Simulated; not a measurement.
# Au2CaSe2, r2SCAN: a self-consistent calculation at fixed positions

Program: an electronic-structure code (development build), plane waves with its own PAW datasets. The cell is a known structure type with other elements put in, then strained and with its atoms displaced. It was generated, and needn't be a real material.

## Input

Lengths are in Å, energies in eV and positions fractional. Keys for the starting density, mixing and convergence are left out.

```yaml
crystal:
  lattice:
    - [2.147799, 3.68552, -0.043658]
    - [-2.128834, 3.674571, -0.032497]
    - [-0.018479, -0.072793, 6.977531]
  atoms:
    - { symbol: Au, position: [0.325034, 0.413752, 0.355185] }
    - { symbol: Au, position: [0.732132, 0.673096, 0.622674] }
    - { symbol: Ca, position: [0.993339, 0.039588, 0.031738] }
    - { symbol: Se, position: [0.264775, 0.316318, 0.762829] }
    - { symbol: Se, position: [0.689512, 0.631197, 0.238825] }
kpoints:
  mp_grid: { grid: [5, 5, 3], shift: [0.5, 0.0, 0.5] }
magnetization:
  spin_polarized: false
scf:
  occupations: { method: fermi_dirac }
  lower_state_search: "off"
hamiltonian:
  pseudopotentials: { kind: paw }
  xc: r2scan
basis:
  ecutwfc: 500
```

## Result

- Free energy: -39107.5141 eV per cell, -7821.5028 eV per atom (its zero depends on the PAW datasets)
- Energy extrapolated to zero smearing: -39107.5139 eV per cell
- Valence electrons: 80
- k-points at the start of the run: 38
- Spin: not polarised

Electrons near each atom are the smooth valence density's integral over a sphere (radii in Å: Au 1.40, Ca 1.40, Se 1.40). The spheres may overlap, only waves up to 11 Å⁻¹ are summed, and the values aren't ionic charges.

| Atom | Electrons |
|---|---|
| Au 1 | 17.99 |
| Au 2 | 18.04 |
| Ca 3 | 8.51 |
| Se 4 | 15.41 |
| Se 5 | 15.45 |

Long-wave Fourier components of the smooth valence density, as its integral over the cell times exp(-iG·r), in electrons:

| h k l | d, Å | Re | Im |
|---|---|---|---|
| 0 0 1 | 6.976 | -12.2 | -3.24 |
| 1 0 0 | 3.706 | -6.90 | 0.84 |
| 0 1 0 | 3.689 | -25.0 | 1.20 |
| 1 1 0 | 3.679 | -21.8 | -0.48 |
| 0 0 2 | 3.488 | -20.7 | -2.66 |
| 1 0 -1 | 3.293 | 5.45 | -7.67 |
| 1 1 -1 | 3.283 | 13.8 | 8.60 |
| 0 1 -1 | 3.269 | 9.79 | -12.2 |
| 0 1 1 | 3.253 | 21.1 | 0.68 |
| 1 0 1 | 3.253 | 14.4 | 3.46 |
| 1 1 1 | 3.227 | 11.0 | -16.9 |
| 1 0 -2 | 2.559 | -11.5 | 8.14 |
| 1 1 -2 | 2.558 | 34.5 | -4.51 |
| 0 1 -2 | 2.542 | 0.92 | 7.24 |

This state isn't known to be the ground state.
